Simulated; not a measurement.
# Cl4Be2, a composed functional: a self-consistent calculation at fixed positions

Program: an electronic-structure code (development build), plane waves with its own PAW datasets. The cell is strained, with displaced atoms. It was generated, and needn't be a real material.

## Input

Lengths are in Å, energies in eV and positions fractional. Keys for the starting density, mixing and convergence are left out.

```yaml
crystal:
  lattice:
    - [-0.004451, 0.009666, 5.313378]
    - [5.325676, -0.037089, -0.0045]
    - [2.630652, 4.884156, -2.649871]
  atoms:
    - { symbol: Cl, position: [0.108576, 0.093963, 0.224156] }
    - { symbol: Cl, position: [0.884026, 0.902633, 0.777453] }
    - { symbol: Cl, position: [0.392004, 0.319956, 0.778269] }
    - { symbol: Cl, position: [0.619863, 0.681518, 0.228018] }
    - { symbol: Be, position: [0.259527, 0.001026, 3.7e-05] }
    - { symbol: Be, position: [0.757411, 0.999494, 0.999924] }
kpoints:
  mp_grid: { grid: [4, 4, 4], shift: [0.0, 0.5, 0.5] }
magnetization:
  spin_polarized: false
scf:
  occupations: { method: fermi_dirac }
  lower_state_search: "off"
hamiltonian:
  pseudopotentials: { kind: paw }
  xc:
    exchange: { pbe: { weight: 1.0, kappa: 1.084, mu: 0.2732 } }
    correlation: { pbe: { weight: 1.0, beta: 0.0616 } }
basis:
  ecutwfc: 420
```

## Result

- Free energy: -4574.3452 eV per cell, -762.3909 eV per atom (its zero depends on the PAW datasets)
- Energy extrapolated to zero smearing: -4574.3452 eV per cell
- Valence electrons: 32
- k-points at the start of the run: 32
- Spin: not polarised

Electrons near each atom are the smooth valence density's integral over a sphere (radii in Å: Cl 1.28, Be 1.31). The spheres may overlap, only waves up to 11 Å⁻¹ are summed, and the values aren't ionic charges.

| Atom | Electrons |
|---|---|
| Cl 1 | 6.33 |
| Cl 2 | 6.32 |
| Cl 3 | 6.31 |
| Cl 4 | 6.31 |
| Be 5 | 2.41 |
| Be 6 | 2.59 |

Long-wave Fourier components of the smooth valence density, as its integral over the cell times exp(-iG·r), in electrons:

| h k l | d, Å | Re | Im |
|---|---|---|---|
| 0 0 1 | 4.907 | 5.82 | -0.05 |
| 0 1 0 | 4.708 | 6.42 | 0.11 |
| 1 0 0 | 4.680 | 0.07 | 0.50 |
| 1 0 -1 | 4.665 | -0.02 | 0.38 |
| 0 1 1 | 4.654 | 6.43 | -0.24 |
| 1 -1 -1 | 3.764 | 0.09 | 0.09 |
| 1 1 0 | 3.758 | -0.16 | 0.21 |
| 1 -1 0 | 3.005 | 13.4 | -0.10 |
| 1 1 -1 | 2.994 | 13.3 | 0.16 |
| 1 1 1 | 2.973 | -13.2 | 0.24 |
| 1 -1 -2 | 2.969 | -13.1 | -0.18 |
| 0 1 -1 | 2.805 | -0.99 | -0.03 |
| 1 0 1 | 2.790 | 0.10 | -0.23 |
| 1 0 -2 | 2.781 | 0.04 | -0.08 |

This state isn't known to be the ground state.
